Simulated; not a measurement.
# P4Nb4Zr4, a composed functional: a self-consistent calculation at fixed positions

Program: an electronic-structure code (development build), plane waves with its own PAW datasets. The cell is strained, with displaced atoms. It was generated, and needn't be a real material.

## Input

Lengths are in Å, energies in eV and positions fractional. Keys for the starting density, mixing and convergence are left out.

```yaml
crystal:
  lattice:
    - [6.703979, -0.02316, -0.000731]
    - [-0.012009, 3.500216, 0.026375]
    - [-0.000885, 0.061582, 8.191633]
  atoms:
    - { symbol: P, position: [0.25832, 0.256048, 0.64317] }
    - { symbol: P, position: [0.234612, 0.735796, 0.143015] }
    - { symbol: P, position: [0.765883, 0.245328, 0.861143] }
    - { symbol: P, position: [0.733721, 0.739077, 0.355476] }
    - { symbol: Nb, position: [0.136296, 0.255721, 0.942665] }
    - { symbol: Nb, position: [0.361412, 0.756069, 0.436084] }
    - { symbol: Nb, position: [0.634394, 0.246126, 0.564537] }
    - { symbol: Nb, position: [0.863912, 0.751461, 0.064733] }
    - { symbol: Zr, position: [0.032407, 0.252751, 0.331863] }
    - { symbol: Zr, position: [0.460929, 0.75593, 0.835255] }
    - { symbol: Zr, position: [0.540808, 0.246814, 0.164377] }
    - { symbol: Zr, position: [0.967999, 0.748978, 0.670157] }
kpoints:
  mp_grid: { grid: [3, 5, 3], shift: [0.0, 0.0, 0.5] }
magnetization:
  spin_polarized: false
scf:
  occupations: { method: gaussian, width: 0.1161 }
  lower_state_search: "off"
hamiltonian:
  pseudopotentials: { kind: paw }
  xc:
    exchange: { pbe: { weight: 1.0, kappa: 0.811, mu: 0.1568 } }
    correlation: lyp
basis:
  ecutwfc: 420
```

## Result

- Free energy: -37594.3796 eV per cell, -3132.8650 eV per atom (its zero depends on the PAW datasets)
- Energy extrapolated to zero smearing: -37594.3557 eV per cell
- Valence electrons: 120
- k-points at the start of the run: 23
- Spin: not polarised

Electrons near each atom are the smooth valence density's integral over a sphere (radii in Å: P 1.39, Nb 1.40, Zr 1.40). The spheres may overlap, only waves up to 11 Å⁻¹ are summed, and the values aren't ionic charges.

| Atom | Electrons |
|---|---|
| P 1 | 5.15 |
| P 2 | 5.19 |
| P 3 | 5.15 |
| P 4 | 5.16 |
| Nb 5 | 11.79 |
| Nb 6 | 11.73 |
| Nb 7 | 11.71 |
| Nb 8 | 11.81 |
| Zr 9 | 10.29 |
| Zr 10 | 10.26 |
| Zr 11 | 10.28 |
| Zr 12 | 10.28 |

Long-wave Fourier components of the smooth valence density, as its integral over the cell times exp(-iG·r), in electrons:

| h k l | d, Å | Re | Im |
|---|---|---|---|
| 0 0 1 | 8.191 | 0.84 | -0.49 |
| 1 0 0 | 6.704 | 0.43 | -0.14 |
| 1 0 -1 | 5.188 | 7.21 | 0.45 |
| 1 0 1 | 5.188 | 8.21 | 0.00 |
| 0 0 2 | 4.096 | 6.94 | -0.55 |
| 0 1 0 | 3.500 | 0.11 | -0.01 |
| 1 0 -2 | 3.495 | -13.7 | -0.26 |
| 1 0 2 | 3.495 | 12.8 | -0.73 |
| 2 0 0 | 3.352 | 11.0 | -0.44 |
| 0 1 1 | 3.236 | -4.82 | 0.15 |
| 0 1 -1 | 3.201 | 4.26 | -0.36 |
| 1 -1 0 | 3.111 | -1.49 | 0.30 |
| 2 0 -1 | 3.102 | -0.31 | -0.28 |
| 2 0 1 | 3.102 | 0.29 | 0.34 |

This state isn't known to be the ground state.
